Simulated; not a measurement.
# Eu2Sb4S8Cl2, r2SCAN: a self-consistent calculation at fixed positions

Program: an electronic-structure code (development build), plane waves with its own PAW datasets. The cell is a known structure type with other elements put in, at an estimated volume. It was generated, and needn't be a real material.

## Input

Lengths are in Å, energies in eV and positions fractional. Keys for the starting density, mixing and convergence are left out.

```yaml
crystal:
  lattice:
    - [0.0, 3.85765825, 0.0]
    - [9.9530983, -1.92882863, 0.0]
    - [-4.59812455, 1.92882863, -10.17812859]
  atoms:
    - { symbol: Eu, position: [0.16236, 0.88522, 0.5605] }
    - { symbol: Eu, position: [0.83764, 0.11478, 0.4395] }
    - { symbol: Sb, position: [0.45245, 0.68286, 0.77796] }
    - { symbol: Sb, position: [0.54755, 0.31714, 0.22204] }
    - { symbol: Sb, position: [0.79851, 0.69173, 0.09471] }
    - { symbol: Sb, position: [0.20149, 0.30827, 0.90529] }
    - { symbol: S, position: [0.18214, 0.49788, 0.1336] }
    - { symbol: S, position: [0.81786, 0.50212, 0.8664] }
    - { symbol: S, position: [0.40261, 0.82457, 0.01935] }
    - { symbol: S, position: [0.59739, 0.17543, 0.98065] }
    - { symbol: S, position: [0.03729, 0.85728, 0.7827] }
    - { symbol: S, position: [0.96271, 0.14272, 0.2173] }
    - { symbol: Cl, position: [0.60543, 0.68056, 0.4697] }
    - { symbol: Cl, position: [0.39457, 0.31944, 0.5303] }
    - { symbol: S, position: [0.28816, 0.92494, 0.34862] }
    - { symbol: S, position: [0.71184, 0.07506, 0.65138] }
kpoints:
  mp_grid: { grid: [5, 2, 2], shift: [0.0, 0.5, 0.5] }
magnetization:
  spin_polarized: false
scf:
  occupations: { method: cold, width: 0.0236 }
hamiltonian:
  pseudopotentials: { kind: paw }
  xc: r2scan
basis:
  ecutwfc: 500
```

## Result

- Free energy: -52971.7659 eV per cell, -3310.7354 eV per atom (its zero depends on the PAW datasets)
- Energy extrapolated to zero smearing: -52971.7659 eV per cell
- Valence electrons: 156
- k-points at the start of the run: 10
- Spin: not polarised

Electrons near each atom are the smooth valence density's integral over a sphere (radii in Å: Eu 1.40, Sb 1.40, S 1.32, Cl 1.28). The spheres may overlap, only waves up to 11 Å⁻¹ are summed, and the values aren't ionic charges.

| Atom | Electrons |
|---|---|
| Eu 1 | 14.90 |
| Eu 2 | 14.90 |
| Sb 3 | 12.92 |
| Sb 4 | 12.92 |
| Sb 5 | 12.90 |
| Sb 6 | 12.90 |
| S 7 | 5.32 |
| S 8 | 5.32 |
| S 9 | 5.31 |
| S 10 | 5.31 |
| S 11 | 5.36 |
| S 12 | 5.36 |
| Cl 13 | 6.27 |
| Cl 14 | 6.27 |
| S 15 | 5.52 |
| S 16 | 5.52 |

Long-wave Fourier components of the smooth valence density, as its integral over the cell times exp(-iG·r), in electrons:

| h k l | d, Å | Re | Im |
|---|---|---|---|
| 0 0 1 | 10.178 | 0.02 | 0.00 |
| 0 1 0 | 9.070 | 7.46 | 0.00 |
| 0 1 -1 | 8.808 | -14.3 | 0.00 |
| 0 1 1 | 5.705 | -46.7 | 0.00 |
| 0 1 -2 | 5.511 | -3.36 | 0.00 |
| 0 0 2 | 5.089 | 12.7 | 0.00 |
| 0 2 -1 | 4.973 | -12.0 | 0.00 |
| 0 2 0 | 4.535 | -28.6 | 0.00 |
| 0 2 -2 | 4.404 | -5.43 | 0.00 |
| 0 1 2 | 3.818 | 26.8 | 0.00 |
| 1 -1 1 | 3.768 | -6.41 | 0.00 |
| 1 0 0 | 3.768 | -6.41 | 0.00 |
| 0 1 -3 | 3.720 | -18.9 | 0.00 |
| 1 0 1 | 3.654 | 12.1 | 0.00 |

This state isn't known to be the ground state.
